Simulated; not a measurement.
# Zr2Cs2Cd2Se5, a composed functional: a self-consistent calculation at fixed positions

Program: an electronic-structure code (development build), plane waves with its own PAW datasets. The cell is a crystal's, with a point defect. It was generated, and needn't be a real material.

## Input

Lengths are in Å, energies in eV and positions fractional. Keys for the starting density, mixing and convergence are left out.

```yaml
crystal:
  lattice:
    - [4.109878, -0.060783, 0.122137]
    - [2.164815, -8.066886, 0.060688]
    - [-0.318214, -0.000549, -11.209678]
  atoms:
    - { symbol: Zr, position: [0.003636, 0.992953, 0.001245] }
    - { symbol: Zr, position: [0.939787, 0.001346, 0.508274] }
    - { symbol: Cs, position: [0.746227, 0.499618, 0.749898] }
    - { symbol: Cs, position: [0.220045, 0.496393, 0.261692] }
    - { symbol: Cd, position: [0.46684, 0.082578, 0.765565] }
    - { symbol: Cd, position: [0.517836, 0.929373, 0.244194] }
    - { symbol: Se, position: [0.031293, 0.883611, 0.742396] }
    - { symbol: Se, position: [0.93579, 0.135162, 0.24887] }
    - { symbol: Se, position: [0.34672, 0.240566, 0.949058] }
    - { symbol: Se, position: [0.588369, 0.775096, 0.43987] }
    - { symbol: Se, position: [0.622548, 0.754794, 0.046287] }
kpoints:
  mp_grid: { grid: [5, 3, 2], shift: [0.5, 0.5, 0.5] }
magnetization:
  spin_polarized: false
scf:
  occupations: { method: cold, width: 0.2653 }
  lower_state_search: "off"
hamiltonian:
  pseudopotentials: { kind: paw }
  xc: { exchange: { rpw86: 0.16, b88: 0.84 }, correlation: lda }
total_charge: 2
basis:
  ecutwfc: 420
```

## Result

- Free energy: -64317.8476 eV per cell, -5847.0771 eV per atom (its zero depends on the PAW datasets)
- Energy extrapolated to zero smearing: -64317.8321 eV per cell
- Valence electrons: 160
- k-points at the start of the run: 15
- Spin: not polarised

Electrons near each atom are the smooth valence density's integral over a sphere (radii in Å: Zr 1.40, Cs 1.40, Cd 1.40, Se 1.40). The spheres may overlap, only waves up to 11 Å⁻¹ are summed, and the values aren't ionic charges.

| Atom | Electrons |
|---|---|
| Zr 1 | 9.61 |
| Zr 2 | 9.65 |
| Cs 3 | 6.67 |
| Cs 4 | 6.67 |
| Cd 5 | 18.87 |
| Cd 6 | 18.85 |
| Se 7 | 15.07 |
| Se 8 | 15.03 |
| Se 9 | 15.04 |
| Se 10 | 15.02 |
| Se 11 | 14.99 |

Long-wave Fourier components of the smooth valence density, as its integral over the cell times exp(-iG·r), in electrons:

| h k l | d, Å | Re | Im |
|---|---|---|---|
| 0 0 1 | 11.195 | 16.6 | -4.87 |
| 0 1 0 | 8.034 | 64.1 | 12.6 |
| 0 1 1 | 6.531 | 11.2 | -13.7 |
| 0 1 -1 | 6.523 | -8.73 | -14.3 |
| 0 0 2 | 5.598 | -23.4 | 10.7 |
| 0 1 2 | 4.596 | -8.83 | 13.3 |
| 0 1 -2 | 4.590 | -27.0 | 12.3 |
| 0 2 0 | 4.017 | 4.71 | 2.69 |
| 1 1 0 | 4.003 | -22.1 | -8.35 |
| 1 0 0 | 3.949 | -18.7 | 8.71 |
| 1 1 -1 | 3.839 | 8.00 | 0.75 |
| 1 0 -1 | 3.792 | -19.0 | -14.7 |
| 0 2 1 | 3.783 | -9.33 | 0.27 |
| 0 2 -1 | 3.779 | -14.7 | -10.4 |

This state isn't known to be the ground state.
